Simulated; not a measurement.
# Rb2O2, PBEsol: a self-consistent calculation at fixed positions

Program: an electronic-structure code (development build), plane waves with its own PAW datasets. The cell matches entry 9008990 of the Crystallography Open Database, at 0.960 times its volume per atom.

## Input

Lengths are in Å, energies in eV and positions fractional. Keys for the starting density, mixing and convergence are left out.

```yaml
crystal:
  lattice:
    - [-2.07227416, 3.48996421, 2.95130118]
    - [2.07227416, -3.48996421, 2.95130118]
    - [2.07227416, 3.48996421, -2.95130118]
  atoms:
    - { symbol: Rb, position: [0.25, 0.0, 0.25] }
    - { symbol: Rb, position: [0.75, 0.0, 0.75] }
    - { symbol: O, position: [0.375, 0.375, 0.0] }
    - { symbol: O, position: [0.625, 0.625, 0.0] }
kpoints:
  mp_grid: { grid: [4, 5, 5], shift: [0.5, 0.5, 0.5] }
magnetization:
  spin_polarized: true
scf:
  occupations: { method: fermi_dirac }
hamiltonian:
  pseudopotentials: { kind: paw }
  xc: pbesol
basis:
  ecutwfc: 420
```

## Result

- Free energy: -7554.7667 eV per cell, -1888.6917 eV per atom (its zero depends on the PAW datasets)
- Energy extrapolated to zero smearing: -7554.7667 eV per cell
- Valence electrons: 30
- k-points at the start of the run: 50
- Spin: collinear, with every site's spin moment under 0.01 μB

Electrons near each atom are the smooth valence density's integral over a sphere (radii in Å: Rb 1.40, O 0.95). The spheres may overlap, only waves up to 11 Å⁻¹ are summed, and the values aren't ionic charges.

| Atom | Electrons |
|---|---|
| Rb 1 | 7.52 |
| Rb 2 | 7.52 |
| O 3 | 5.63 |
| O 4 | 5.63 |

Long-wave Fourier components of the smooth valence density, as its integral over the cell times exp(-iG·r), in electrons:

| h k l | d, Å | Re | Im |
|---|---|---|---|
| 0 1 -1 | 4.507 | -7.64 | 0.00 |
| 1 0 0 | 4.507 | -7.64 | 0.00 |
| 0 0 1 | 3.564 | 9.86 | 0.00 |
| 1 -1 0 | 3.564 | 9.86 | 0.00 |
| 1 -1 1 | 3.490 | -0.30 | 0.00 |
| 0 1 0 | 3.392 | 3.00 | 0.00 |
| 1 0 -1 | 3.392 | 3.00 | 0.00 |
| 1 1 -1 | 2.951 | 7.72 | 0.00 |
| 1 0 1 | 2.432 | -11.1 | 0.00 |
| 0 1 -2 | 2.432 | -11.1 | 0.00 |
| 1 -2 1 | 2.432 | -11.1 | 0.00 |
| 2 -1 0 | 2.432 | -11.1 | 0.00 |
| 0 2 -1 | 2.273 | -0.21 | 0.00 |
| 1 1 0 | 2.273 | -0.21 | 0.00 |

This state isn't known to be the ground state.
